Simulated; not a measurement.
# Sb2F2Cl, PBE with spin-orbit coupling: a self-consistent calculation at fixed positions

Program: an electronic-structure code (development build), plane waves with its own PAW datasets. The cell is a known structure type with other elements put in, at an estimated volume. It was generated, and needn't be a real material.

## Input

Lengths are in Å, energies in eV and positions fractional. Keys for the starting density, mixing and convergence are left out.

```yaml
crystal:
  lattice:
    - [0.0, 3.865514, 0.0]
    - [3.865514, 0.0, 0.0]
    - [1.932757, 1.932757, -6.426047]
  atoms:
    - { symbol: Sb, position: [0.15, 0.15, 0.7] }
    - { symbol: Sb, position: [0.85, 0.85, 0.3] }
    - { symbol: F, position: [0.75, 0.25, 0.5] }
    - { symbol: F, position: [0.25, 0.75, 0.5] }
    - { symbol: Cl, position: [0.5, 0.5, 0.0] }
kpoints:
  mp_grid: { grid: [5, 5, 3], shift: [0.0, 0.0, 0.0] }
magnetization:
  noncollinear: true
  spin_orbit: true
scf:
  occupations: { method: fermi_dirac }
hamiltonian:
  pseudopotentials: { kind: paw_fr }
  xc: pbe
basis:
  ecutwfc: 420
```

## Result

- Free energy: -15667.2750 eV per cell, -3133.4550 eV per atom (its zero depends on the PAW datasets)
- Energy extrapolated to zero smearing: -15667.2319 eV per cell
- Valence electrons: 51
- k-points at the start of the run: 24
- Spin: spinor wavefunctions, with every site's spin moment under 0.01 μB

Electrons near each atom are the smooth valence density's integral over a sphere (radii in Å: Sb 1.40, F 0.96, Cl 1.28). The spheres may overlap, only waves up to 11 Å⁻¹ are summed, and the values aren't ionic charges.

| Atom | Electrons |
|---|---|
| Sb 1 | 12.85 |
| Sb 2 | 12.85 |
| F 3 | 6.72 |
| F 4 | 6.72 |
| Cl 5 | 6.10 |

Long-wave Fourier components of the smooth valence density, as its integral over the cell times exp(-iG·r), in electrons:

| h k l | d, Å | Re | Im |
|---|---|---|---|
| 0 0 1 | 6.426 | -15.0 | 0.00 |
| 0 1 0 | 3.702 | 7.52 | 0.00 |
| 0 1 1 | 3.702 | 7.52 | 0.00 |
| 1 0 0 | 3.702 | 7.52 | 0.00 |
| 1 0 1 | 3.702 | 7.52 | 0.00 |
| 0 0 2 | 3.213 | -0.06 | 0.00 |
| 0 1 2 | 2.870 | -19.4 | 0.00 |
| 0 1 -1 | 2.870 | -19.4 | 0.00 |
| 1 0 2 | 2.870 | -19.4 | 0.00 |
| 1 0 -1 | 2.870 | -19.4 | 0.00 |
| 1 1 1 | 2.733 | 8.99 | 0.00 |
| 1 -1 0 | 2.733 | 8.99 | 0.00 |
| 1 1 0 | 2.515 | 7.64 | 0.00 |
| 1 1 2 | 2.515 | 7.64 | 0.00 |

This state isn't known to be the ground state.
